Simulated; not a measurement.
# Co2O4, PBE +U: a self-consistent calculation at fixed positions

Program: an electronic-structure code (development build), plane waves with its own PAW datasets. The cell is a known structure type with other elements put in, at an estimated volume. It was generated, and needn't be a real material.

## Input

Lengths are in Å, energies in eV and positions fractional. Keys for the starting density, mixing and convergence are left out.

```yaml
crystal:
  lattice:
    - [4.45473975, 0.0, 0.0]
    - [0.0, 4.45473975, 0.0]
    - [0.0, 0.0, 2.92833064]
  atoms:
    - { symbol: Co, position: [0.0, 0.0, 0.0], spin: 5.0 }
    - { symbol: Co, position: [0.5, 0.5, 0.5], spin: 5.0 }
    - { symbol: O, position: [0.304, 0.304, 0.0] }
    - { symbol: O, position: [0.696, 0.696, 0.0] }
    - { symbol: O, position: [0.804, 0.196, 0.5] }
    - { symbol: O, position: [0.196, 0.804, 0.5] }
kpoints:
  mp_grid: { grid: [4, 4, 6], shift: [0.5, 0.5, 0.5] }
magnetization:
  spin_polarized: true
scf:
  occupations: { method: gaussian, width: 0.0517 }
hamiltonian:
  pseudopotentials: { kind: paw }
  xc: pbe
  hubbard:
    projectors: all-electron-ortho-atomic
    sites: [{ species: Co, l: d, u_eff: 5.2 }]
basis:
  ecutwfc: 420
```

## Result

- Free energy: -12510.4953 eV per cell, -2085.0825 eV per atom (its zero depends on the PAW datasets)
- Energy extrapolated to zero smearing: -12510.4903 eV per cell
- Valence electrons: 58
- k-points at the start of the run: 48 (the crystal's symmetry wasn't imposed)
- Spin: collinear
- Total spin moment of the cell: about 2.0 μB

Electrons near each atom are the smooth valence density's integral over a sphere (radii in Å: Co 1.39, O 0.95). The spheres may overlap, only waves up to 11 Å⁻¹ are summed, and the values aren't ionic charges. The spin moments are the program's own, from other spheres that don't overlap.

| Atom | Electrons | Spin moment, μB |
|---|---|---|
| Co 1 | 17.54 | 1.68 |
| Co 2 | 17.54 | 1.68 |
| O 3 | 5.59 | -0.37 |
| O 4 | 5.59 | -0.37 |
| O 5 | 5.59 | -0.37 |
| O 6 | 5.59 | -0.37 |

Long-wave Fourier components of the smooth valence density, as the integral over the cell of the density times exp(-iG·r), in electrons:

| h k l | d, Å | Re | Im |
|---|---|---|---|
| 1 1 0 | 3.150 | 27.2 | 0.00 |
| 1 -1 0 | 3.150 | 27.2 | 0.00 |
| 0 1 1 | 2.447 | 17.0 | 0.00 |
| 0 1 -1 | 2.447 | 17.0 | 0.00 |
| 1 0 1 | 2.447 | 17.0 | 0.00 |
| 1 0 -1 | 2.447 | 17.0 | 0.00 |
| 0 2 0 | 2.227 | 10.2 | 0.00 |
| 2 0 0 | 2.227 | 10.2 | 0.00 |
| 1 1 1 | 2.145 | -11.6 | 0.00 |
| 1 1 -1 | 2.145 | -11.6 | 0.00 |
| 1 -1 1 | 2.145 | 11.6 | 0.00 |
| 1 -1 -1 | 2.145 | 11.6 | 0.00 |
| 1 2 0 | 1.992 | 7.04 | 0.00 |
| 1 -2 0 | 1.992 | -7.04 | 0.00 |

This state isn't known to be the ground state.
